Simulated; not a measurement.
# Cs2Cl6Sn, a composed functional: a self-consistent calculation at fixed positions

Program: an electronic-structure code (development build), plane waves with its own PAW datasets. The cell is a slab in vacuum. It was generated, and needn't be a real material.

## Input

Lengths are in Å, energies in eV and positions fractional. Keys for the starting density, mixing and convergence are left out.

```yaml
crystal:
  lattice:
    - [7.518846, 0.0, 0.0]
    - [3.729697, 6.55798, 0.0]
    - [0.0, 0.0, 20.22768556]
  atoms:
    - { symbol: Cs, position: [0.476519, 0.498781, 0.56438238] }
    - { symbol: Cs, position: [0.859251, 0.801279, 0.42345367] }
    - { symbol: Cl, position: [0.313694, 0.352504, 0.43118593] }
    - { symbol: Cl, position: [0.992768, 0.475308, 0.57017079] }
    - { symbol: Cl, position: [0.02761, 0.979595, 0.57978386] }
    - { symbol: Cl, position: [0.319197, 0.842776, 0.43185864] }
    - { symbol: Cl, position: [0.495671, 0.004439, 0.56313049] }
    - { symbol: Cl, position: [0.859857, 0.322364, 0.42021614] }
    - { symbol: Sn, position: [0.176942, 0.174028, 0.48978387] }
kpoints:
  mp_grid: { grid: [3, 3, 1], shift: [0.5, 0.0, 0.0] }
magnetization:
  spin_polarized: false
scf:
  occupations: { method: fermi_dirac }
  lower_state_search: "off"
hamiltonian:
  pseudopotentials: { kind: paw }
  xc: { exchange: rpw86, correlation: lyp }
efield:
  axis: 3
  dipole_correction: true
basis:
  ecutwfc: 420
```

## Result

- Free energy: -24103.0068 eV per cell, -2678.1119 eV per atom (its zero depends on the PAW datasets)
- Energy extrapolated to zero smearing: -24103.0064 eV per cell
- Valence electrons: 74
- k-points at the start of the run: 5
- Spin: not polarised

Electrons near each atom are the smooth valence density's integral over a sphere (radii in Å: Cs 1.40, Cl 1.28, Sn 1.40). The spheres may overlap, only waves up to 11 Å⁻¹ are summed, and the values aren't ionic charges.

| Atom | Electrons |
|---|---|
| Cs 1 | 6.64 |
| Cs 2 | 6.63 |
| Cl 3 | 6.23 |
| Cl 4 | 6.14 |
| Cl 5 | 6.11 |
| Cl 6 | 6.19 |
| Cl 7 | 6.15 |
| Cl 8 | 6.17 |
| Sn 9 | 12.09 |

Long-wave Fourier components of the smooth valence density, as the integral over the cell of the density times exp(-iG·r), in electrons:

| h k l | d, Å | Re | Im |
|---|---|---|---|
| 0 0 1 | 20.228 | -66.7 | -1.54 |
| 0 0 2 | 10.114 | 47.6 | 2.53 |
| 0 0 3 | 6.743 | -23.1 | -2.71 |
| 0 1 0 | 6.558 | 4.13 | -9.87 |
| 1 0 0 | 6.536 | 7.97 | -13.9 |
| 1 1 0 | 6.510 | -7.24 | -9.89 |
| 0 1 1 | 6.238 | -4.31 | 10.0 |
| 0 1 -1 | 6.238 | -3.86 | 9.49 |
| 1 0 1 | 6.219 | -6.87 | 12.1 |
| 1 0 -1 | 6.219 | -7.15 | 15.1 |
| 1 1 1 | 6.197 | 6.88 | 11.1 |
| 1 1 -1 | 6.197 | 7.72 | 8.24 |
| 0 1 2 | 5.503 | 4.50 | -9.74 |
| 0 1 -2 | 5.503 | 3.44 | -9.14 |

This state isn't known to be the ground state.
